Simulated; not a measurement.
# Tl4Ir7PtNa2, PBE: a self-consistent calculation at fixed positions

Program: an electronic-structure code (development build), plane waves with its own PAW datasets. The cell is a crystal's, with a point defect. It was generated, and needn't be a real material.

## Input

Lengths are in Å, energies in eV and positions fractional. Keys for the starting density, mixing and convergence are left out.

```yaml
crystal:
  lattice:
    - [-0.005856, 6.939022, 0.084749]
    - [5.014097, -3.41036, 5.08603]
    - [3.081214, -0.06597, -5.099095]
  atoms:
    - { symbol: Tl, position: [0.633104, 0.502988, 0.261463] }
    - { symbol: Tl, position: [0.113726, 0.499846, 0.236529] }
    - { symbol: Tl, position: [0.404986, 0.523575, 0.742678] }
    - { symbol: Tl, position: [0.881055, 0.510773, 0.768717] }
    - { symbol: Ir, position: [0.477338, 0.70656, 0.495573] }
    - { symbol: Ir, position: [0.77984, 0.284763, 0.024427] }
    - { symbol: Ir, position: [0.539028, 0.304859, 0.514472] }
    - { symbol: Ir, position: [0.225188, 0.702405, 0.984763] }
    - { symbol: Ir, position: [0.312269, 0.320778, 0.010548] }
    - { symbol: Pt, position: [0.977398, 0.688774, 0.478817] }
    - { symbol: Ir, position: [0.708971, 0.667728, 0.964659] }
    - { symbol: Ir, position: [0.013163, 0.308132, 0.51891] }
    - { symbol: Na, position: [0.300472, 0.005763, 0.749825] }
    - { symbol: Na, position: [0.686897, 0.997314, 0.238064] }
kpoints:
  mp_grid: { grid: [3, 3, 3], shift: [0.5, 0.5, 0.5] }
magnetization:
  spin_polarized: false
scf:
  occupations: { method: fermi_dirac }
  lower_state_search: "off"
hamiltonian:
  pseudopotentials: { kind: paw }
  xc: pbe
basis:
  ecutwfc: 420
```

## Result

- Free energy: -144782.8788 eV per cell, -10341.6342 eV per atom (its zero depends on the PAW datasets)
- Energy extrapolated to zero smearing: -144782.6089 eV per cell
- Valence electrons: 207
- k-points at the start of the run: 14
- Spin: not polarised

Electrons near each atom are the smooth valence density's integral over a sphere (radii in Å: Tl 1.40, Ir 1.40, Pt 1.40, Na 1.40). The spheres may overlap, only waves up to 11 Å⁻¹ are summed, and the values aren't ionic charges.

| Atom | Electrons |
|---|---|
| Tl 1 | 12.54 |
| Tl 2 | 12.43 |
| Tl 3 | 12.76 |
| Tl 4 | 12.59 |
| Ir 5 | 16.23 |
| Ir 6 | 16.10 |
| Ir 7 | 16.17 |
| Ir 8 | 16.21 |
| Ir 9 | 16.15 |
| Pt 10 | 17.37 |
| Ir 11 | 16.70 |
| Ir 12 | 16.01 |
| Na 13 | 8.49 |
| Na 14 | 8.48 |

Long-wave Fourier components of the smooth valence density, as its integral over the cell times exp(-iG·r), in electrons:

| h k l | d, Å | Re | Im |
|---|---|---|---|
| 0 1 0 | 6.941 | -71.3 | 2.79 |
| 1 0 0 | 6.234 | -8.79 | 5.10 |
| 1 -1 0 | 6.178 | -10.4 | -4.13 |
| 0 0 1 | 5.767 | 0.20 | 1.98 |
| 0 1 -1 | 5.109 | 2.40 | -1.01 |
| 1 0 -1 | 4.535 | -16.6 | 1.26 |
| 1 -1 1 | 4.431 | 14.0 | 5.03 |
| 1 -1 -1 | 4.029 | -11.3 | -4.05 |
| 1 0 1 | 3.985 | 10.3 | -4.20 |
| 0 1 1 | 3.973 | -3.98 | -2.86 |
| 1 1 0 | 3.870 | -0.04 | -2.27 |
| 1 -2 0 | 3.830 | -7.96 | 2.18 |
| 1 1 -1 | 3.600 | -13.6 | 1.56 |
| 1 -2 1 | 3.527 | 9.01 | 1.28 |

This state isn't known to be the ground state.
